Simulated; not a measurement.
# YGe2Pt2, r2SCAN: a self-consistent calculation at fixed positions

Program: an electronic-structure code (development build), plane waves with its own PAW datasets. The cell is disordered. It was generated, and needn't be a real material.

## Input

Lengths are in Å, energies in eV and positions fractional. Keys for the starting density, mixing and convergence are left out.

```yaml
crystal:
  lattice:
    - [4.7913, -0.007624, 0.240292]
    - [-0.158132, 5.002548, -0.082496]
    - [1.073543, -0.386037, 3.974393]
  atoms:
    - { symbol: "Y", position: [0.912702, 0.241606, 0.967946] }
    - { symbol: Ge, position: [0.658356, 0.747826, 0.160763] }
    - { symbol: Ge, position: [0.488467, 0.440234, 0.707539] }
    - { symbol: Pt, position: [0.109295, 0.759514, 0.371828] }
    - { symbol: Pt, position: [0.452306, 0.942176, 0.760182] }
kpoints:
  mp_grid: { grid: [4, 4, 5], shift: [0.0, 0.5, 0.5] }
magnetization:
  spin_polarized: false
scf:
  occupations: { method: fermi_dirac }
  lower_state_search: "off"
hamiltonian:
  pseudopotentials: { kind: paw }
  xc: r2scan
basis:
  ecutwfc: 500
```

## Result

- Free energy: -37541.0612 eV per cell, -7508.2122 eV per atom (its zero depends on the PAW datasets)
- Energy extrapolated to zero smearing: -37541.0192 eV per cell
- Valence electrons: 75
- k-points at the start of the run: 40
- Spin: not polarised

Electrons near each atom are the smooth valence density's integral over a sphere (radii in Å: Y 1.40, Ge 1.40, Pt 1.40). The spheres may overlap, only waves up to 11 Å⁻¹ are summed, and the values aren't ionic charges.

| Atom | Electrons |
|---|---|
| Y 1 | 8.96 |
| Ge 2 | 13.47 |
| Ge 3 | 13.18 |
| Pt 4 | 17.05 |
| Pt 5 | 17.32 |

Long-wave Fourier components of the smooth valence density, as the integral over the cell of the density times exp(-iG·r), in electrons:

| h k l | d, Å | Re | Im |
|---|---|---|---|
| 0 1 0 | 4.971 | 3.91 | 19.7 |
| 1 0 0 | 4.565 | -14.1 | -0.45 |
| 0 0 1 | 3.909 | 1.33 | 6.32 |
| 1 0 1 | 3.555 | 3.00 | -9.70 |
| 1 1 0 | 3.366 | 2.76 | -4.64 |
| 1 -1 0 | 3.358 | -3.26 | -1.51 |
| 0 1 -1 | 3.256 | -14.7 | -8.58 |
| 1 -1 1 | 3.040 | 2.35 | 9.48 |
| 0 1 1 | 2.918 | 19.1 | -4.98 |
| 1 1 1 | 2.763 | -4.83 | -10.8 |
| 1 0 -1 | 2.602 | -7.05 | 28.2 |
| 0 2 0 | 2.486 | -8.33 | 12.1 |
| 1 1 -1 | 2.381 | -10.7 | -14.0 |
| 2 0 1 | 2.301 | -21.0 | 20.9 |

This state isn't known to be the ground state.
